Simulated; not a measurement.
# O2Sb4Ba4Mn4, r2SCAN: a self-consistent calculation at fixed positions

Program: an electronic-structure code (development build), plane waves with its own PAW datasets. The cell is a slab in vacuum. It was generated, and needn't be a real material.

## Input

Lengths are in Å, energies in eV and positions fractional. Keys for the starting density, mixing and convergence are left out.

```yaml
crystal:
  lattice:
    - [4.804547, 0.0, 0.0]
    - [-0.319805, 20.648896, 0.0]
    - [0.0, 0.0, 15.629901]
  atoms:
    - { symbol: O, position: [0.319333, 0.74343, 0.218476] }
    - { symbol: O, position: [0.246459, 0.245257, 0.054517] }
    - { symbol: Sb, position: [0.271273, 0.38602, 0.219799] }
    - { symbol: Sb, position: [0.274611, 0.889787, 0.040269] }
    - { symbol: Sb, position: [0.280301, 0.11801, 0.223318] }
    - { symbol: Sb, position: [0.259448, 0.610457, 0.04255] }
    - { symbol: Ba, position: [0.749657, 0.253665, 0.132638] }
    - { symbol: Ba, position: [0.774428, 0.754605, 0.132009] }
    - { symbol: Ba, position: [0.782666, 0.998642, 0.12618] }
    - { symbol: Ba, position: [0.782875, 0.502504, 0.138727] }
    - { symbol: Mn, position: [0.277559, 0.65619, 0.216593] }
    - { symbol: Mn, position: [0.271617, 0.150829, 0.045188] }
    - { symbol: Mn, position: [0.258674, 0.855324, 0.22688] }
    - { symbol: Mn, position: [0.261894, 0.346627, 0.045858] }
kpoints:
  mp_grid: { grid: [4, 1, 1], shift: [0.5, 0.5, 0.0] }
magnetization:
  spin_polarized: false
scf:
  occupations: { method: fermi_dirac }
  lower_state_search: "off"
hamiltonian:
  pseudopotentials: { kind: paw }
  xc: r2scan
basis:
  ecutwfc: 500
```

## Result

- Free energy: -66592.9503 eV per cell, -4756.6393 eV per atom (its zero depends on the PAW datasets)
- Energy extrapolated to zero smearing: -66592.5861 eV per cell
- Valence electrons: 172
- k-points at the start of the run: 2
- Spin: not polarised

Electrons near each atom are the smooth valence density's integral over a sphere (radii in Å: O 0.95, Sb 1.40, Ba 1.40, Mn 1.40). The spheres may overlap, only waves up to 11 Å⁻¹ are summed, and the values aren't ionic charges.

| Atom | Electrons |
|---|---|
| O 1 | 5.62 |
| O 2 | 5.60 |
| Sb 3 | 13.01 |
| Sb 4 | 13.00 |
| Sb 5 | 12.97 |
| Sb 6 | 12.99 |
| Ba 7 | 7.33 |
| Ba 8 | 7.32 |
| Ba 9 | 7.30 |
| Ba 10 | 7.30 |
| Mn 11 | 14.38 |
| Mn 12 | 14.09 |
| Mn 13 | 13.83 |
| Mn 14 | 13.98 |

Long-wave Fourier components of the smooth valence density, as its integral over the cell times exp(-iG·r), in electrons:

| h k l | d, Å | Re | Im |
|---|---|---|---|
| 0 1 0 | 20.649 | 0.82 | -0.76 |
| 0 0 1 | 15.630 | 99.5 | -110 |
| 0 1 1 | 12.462 | 6.40 | -8.27 |
| 0 1 -1 | 12.462 | -5.81 | -8.31 |
| 0 2 0 | 10.324 | -22.1 | 0.36 |
| 0 2 1 | 8.615 | -11.5 | 14.3 |
| 0 2 -1 | 8.615 | -12.4 | -15.2 |
| 0 0 2 | 7.815 | -8.48 | -87.1 |
| 0 1 2 | 7.309 | -2.49 | -16.6 |
| 0 1 -2 | 7.309 | 4.29 | -19.0 |
| 0 3 0 | 6.883 | 0.45 | 2.95 |
| 0 3 1 | 6.299 | -11.5 | 17.2 |
| 0 3 -1 | 6.299 | 13.7 | 17.7 |
| 0 2 2 | 6.231 | 1.75 | 9.68 |

This state isn't known to be the ground state.
